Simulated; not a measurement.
# IF4, a composed functional: a self-consistent calculation at fixed positions

Program: an electronic-structure code (development build), plane waves with its own PAW datasets. The system is an isolated atom, molecule or cluster in a periodic box.

## Input

Lengths are in Å, energies in eV and positions fractional. Keys for the starting density, mixing and convergence are left out.

```yaml
crystal:
  lattice:
    - [10.730721, 0.0, 0.0]
    - [0.0, 10.701928, 0.0]
    - [0.0, 0.0, 10.377713]
  atoms:
    - { symbol: I, position: [0.512629527, 0.531549276, 0.461310298], spin: 0.2 }
    - { symbol: F, position: [0.36616393, 0.57516252, 0.369008898], spin: 0.2 }
    - { symbol: F, position: [0.63383607, 0.633497043, 0.42120261], spin: 0.2 }
    - { symbol: F, position: [0.555625728, 0.366502957, 0.41716345], spin: 0.2 }
    - { symbol: F, position: [0.481842037, 0.535809886, 0.630991102], spin: 0.2 }
kpoints:
  mp_grid: { grid: [1, 1, 1], shift: [0.0, 0.0, 0.0] }
magnetization:
  spin_polarized: true
scf:
  occupations: { method: gaussian, width: 0.0101 }
hamiltonian:
  pseudopotentials: { kind: paw }
  xc: { exchange: rpw86, correlation: lda }
basis:
  ecutwfc: 420
```

## Result

- Free energy: -10915.3327 eV per cell, -2183.0665 eV per atom (its zero depends on the PAW datasets)
- Energy extrapolated to zero smearing: -10915.3327 eV per cell
- Valence electrons: 45
- k-points at the start of the run: 1
- Spin: collinear
- Total spin moment of the cell: about 1.0 μB

Electrons near each atom are the smooth valence density's integral over a sphere (radii in Å: I 1.40, F 0.96). The spheres may overlap, only waves up to 11 Å⁻¹ are summed, and the values aren't ionic charges. The spin moments are the program's own, from other spheres that don't overlap.

| Atom | Electrons | Spin moment, μB |
|---|---|---|
| I 1 | 16.27 | 0.10 |
| F 2 | 6.73 | 0.10 |
| F 3 | 6.82 | 0.06 |
| F 4 | 6.74 | 0.11 |
| F 5 | 6.79 | 0.06 |

Long-wave Fourier components of the smooth valence density, as its integral over the cell times exp(-iG·r), in electrons:

| h k l | d, Å | Re | Im |
|---|---|---|---|
| 1 0 0 | 10.731 | -38.3 | 2.78 |
| 0 1 0 | 10.702 | -37.6 | 7.77 |
| 0 0 1 | 10.378 | -36.7 | -10.6 |
| 1 1 0 | 7.578 | 32.8 | -5.84 |
| 1 -1 0 | 7.578 | 32.1 | 4.29 |
| 1 0 1 | 7.460 | 32.2 | 3.61 |
| 1 0 -1 | 7.460 | 30.9 | -10.9 |
| 0 1 1 | 7.450 | 32.4 | 1.50 |
| 0 1 -1 | 7.450 | 28.9 | -13.5 |
| 1 1 1 | 6.120 | -26.6 | 0.14 |
| 1 1 -1 | 6.120 | -26.3 | 11.3 |
| 1 -1 1 | 6.120 | -26.5 | -6.47 |
| 1 -1 -1 | 6.120 | -27.4 | 2.24 |
| 2 0 0 | 5.365 | 23.2 | -4.84 |

This state isn't known to be the ground state.
